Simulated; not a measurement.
# K2Cu4S8Ta2, a composed functional: a self-consistent calculation at fixed positions

Program: an electronic-structure code (development build), plane waves with its own PAW datasets. The cell is a known structure type with other elements put in, at an estimated volume. It was generated, and needn't be a real material.

## Input

Lengths are in Å, energies in eV and positions fractional. Keys for the starting density, mixing and convergence are left out.

```yaml
crystal:
  lattice:
    - [-7.455143, 0.0, 0.0]
    - [0.0, 0.0, 5.507193]
    - [0.0, 9.16033, 2.753596]
  atoms:
    - { symbol: K, position: [0.75, 0.4399, 0.635] }
    - { symbol: K, position: [0.25, 0.0749, 0.365] }
    - { symbol: Cu, position: [0.0, 0.5208, 0.0] }
    - { symbol: Cu, position: [0.5, 0.5208, 0.0] }
    - { symbol: S, position: [0.75, 0.0394, 0.4266] }
    - { symbol: S, position: [0.25, 0.466, 0.5734] }
    - { symbol: Ta, position: [0.75, 0.3901, 0.221] }
    - { symbol: Ta, position: [0.25, 0.6111, 0.779] }
    - { symbol: S, position: [0.9928, 0.8562, 0.781] }
    - { symbol: S, position: [0.0072, 0.6372, 0.219] }
    - { symbol: S, position: [0.5072, 0.8562, 0.781] }
    - { symbol: S, position: [0.4928, 0.6372, 0.219] }
    - { symbol: Cu, position: [0.75, 0.893, 0.2162] }
    - { symbol: Cu, position: [0.25, 0.1092, 0.7838] }
    - { symbol: S, position: [0.75, 0.2499, 0.0074] }
    - { symbol: S, position: [0.25, 0.2573, 0.9926] }
kpoints:
  mp_grid: { grid: [3, 4, 2], shift: [0.0, 0.0, 0.0] }
magnetization:
  spin_polarized: false
scf:
  occupations: { method: fermi_dirac }
  lower_state_search: "off"
hamiltonian:
  pseudopotentials: { kind: paw }
  xc: { exchange: pbe, correlation: lda }
basis:
  ecutwfc: 420
```

## Result

- Free energy: -57145.1048 eV per cell, -3571.5690 eV per atom (its zero depends on the PAW datasets)
- Energy extrapolated to zero smearing: -57145.1047 eV per cell
- Valence electrons: 168
- k-points at the start of the run: 12
- Spin: not polarised

Electrons near each atom are the smooth valence density's integral over a sphere (radii in Å: K 1.40, Cu 1.40, S 1.32, Ta 1.40). The spheres may overlap, only waves up to 11 Å⁻¹ are summed, and the values aren't ionic charges.

| Atom | Electrons |
|---|---|
| K 1 | 7.78 |
| K 2 | 7.78 |
| Cu 3 | 18.75 |
| Cu 4 | 18.75 |
| S 5 | 5.42 |
| S 6 | 5.42 |
| Ta 7 | 11.43 |
| Ta 8 | 11.43 |
| S 9 | 5.44 |
| S 10 | 5.44 |
| S 11 | 5.44 |
| S 12 | 5.44 |
| Cu 13 | 18.72 |
| Cu 14 | 18.72 |
| S 15 | 5.48 |
| S 16 | 5.48 |

Long-wave Fourier components of the smooth valence density, as its integral over the cell times exp(-iG·r), in electrons:

| h k l | d, Å | Re | Im |
|---|---|---|---|
| 0 0 1 | 9.160 | 43.3 | 0.00 |
| 1 0 1 | 5.782 | 47.7 | 0.00 |
| 1 0 -1 | 5.782 | -47.7 | 0.00 |
| 0 1 0 | 5.274 | -23.6 | 1.58 |
| 0 1 1 | 5.274 | -23.6 | 1.58 |
| 0 0 2 | 4.580 | -18.2 | 0.00 |
| 1 1 0 | 4.306 | -9.64 | -2.89 |
| 1 1 1 | 4.306 | 9.64 | 2.89 |
| 1 -1 0 | 4.306 | 9.64 | -2.89 |
| 1 -1 -1 | 4.306 | -9.64 | 2.89 |
| 0 1 -1 | 4.090 | -37.7 | 6.09 |
| 0 1 2 | 4.090 | -37.7 | 6.09 |
| 1 0 2 | 3.902 | 25.8 | 0.00 |
| 1 0 -2 | 3.902 | -25.8 | 0.00 |

This state isn't known to be the ground state.
